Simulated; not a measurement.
# Ni2Gd2, a composed functional: a self-consistent calculation at fixed positions

Program: an electronic-structure code (development build), plane waves with its own PAW datasets. The cell matches entry 1523164 of the Crystallography Open Database, at 1.049 times its volume per atom.

## Input

Lengths are in Å, energies in eV and positions fractional. Keys for the starting density, mixing and convergence are left out.

```yaml
crystal:
  lattice:
    - [1.91246113, 5.24809005, 0.0]
    - [1.91246113, -5.24809005, 0.0]
    - [0.0, 0.0, -4.31065892]
  atoms:
    - { symbol: Ni, position: [0.4295, 0.5705, 0.75] }
    - { symbol: Ni, position: [0.5705, 0.4295, 0.25] }
    - { symbol: Gd, position: [0.1402, 0.8598, 0.75] }
    - { symbol: Gd, position: [0.8598, 0.1402, 0.25] }
kpoints:
  mp_grid: { grid: [5, 5, 4], shift: [0.0, 0.0, 0.0] }
magnetization:
  spin_polarized: false
scf:
  occupations: { method: tetrahedron }
  lower_state_search: "off"
hamiltonian:
  pseudopotentials: { kind: paw }
  xc:
    exchange: { pbe: { weight: 1.0, kappa: 1.1, mu: 0.1509 } }
    correlation: pbe
basis:
  ecutwfc: 420
```

## Result

- Free energy: -30117.1394 eV per cell, -7529.2848 eV per atom (its zero depends on the PAW datasets)
- Valence electrons: 72
- k-points at the start of the run: 27
- Spin: not polarised

Electrons near each atom are the smooth valence density's integral over a sphere (radii in Å: Ni 1.38, Gd 1.40). The spheres may overlap, only waves up to 11 Å⁻¹ are summed, and the values aren't ionic charges.

| Atom | Electrons |
|---|---|
| Ni 1 | 17.54 |
| Ni 2 | 17.54 |
| Gd 3 | 15.83 |
| Gd 4 | 15.83 |

Long-wave Fourier components of the smooth valence density, as its integral over the cell times exp(-iG·r), in electrons:

| h k l | d, Å | Re | Im |
|---|---|---|---|
| 1 -1 0 | 5.248 | 15.1 | 0.00 |
| 0 1 0 | 3.594 | -11.2 | 0.00 |
| 1 0 0 | 3.594 | -11.2 | 0.00 |
| 1 -1 1 | 3.331 | 0.30 | 0.00 |
| 1 -1 -1 | 3.331 | -0.30 | 0.00 |
| 0 1 1 | 2.760 | -26.2 | 0.00 |
| 0 1 -1 | 2.760 | 26.2 | 0.00 |
| 1 0 1 | 2.760 | 26.2 | 0.00 |
| 1 0 -1 | 2.760 | -26.2 | 0.00 |
| 2 -2 0 | 2.624 | -22.4 | 0.00 |
| 1 -2 0 | 2.582 | -22.0 | 0.00 |
| 2 -1 0 | 2.582 | -22.0 | 0.00 |
| 2 -2 1 | 2.241 | -28.1 | 0.00 |
| 2 -2 -1 | 2.241 | 28.1 | 0.00 |

This state isn't known to be the ground state.
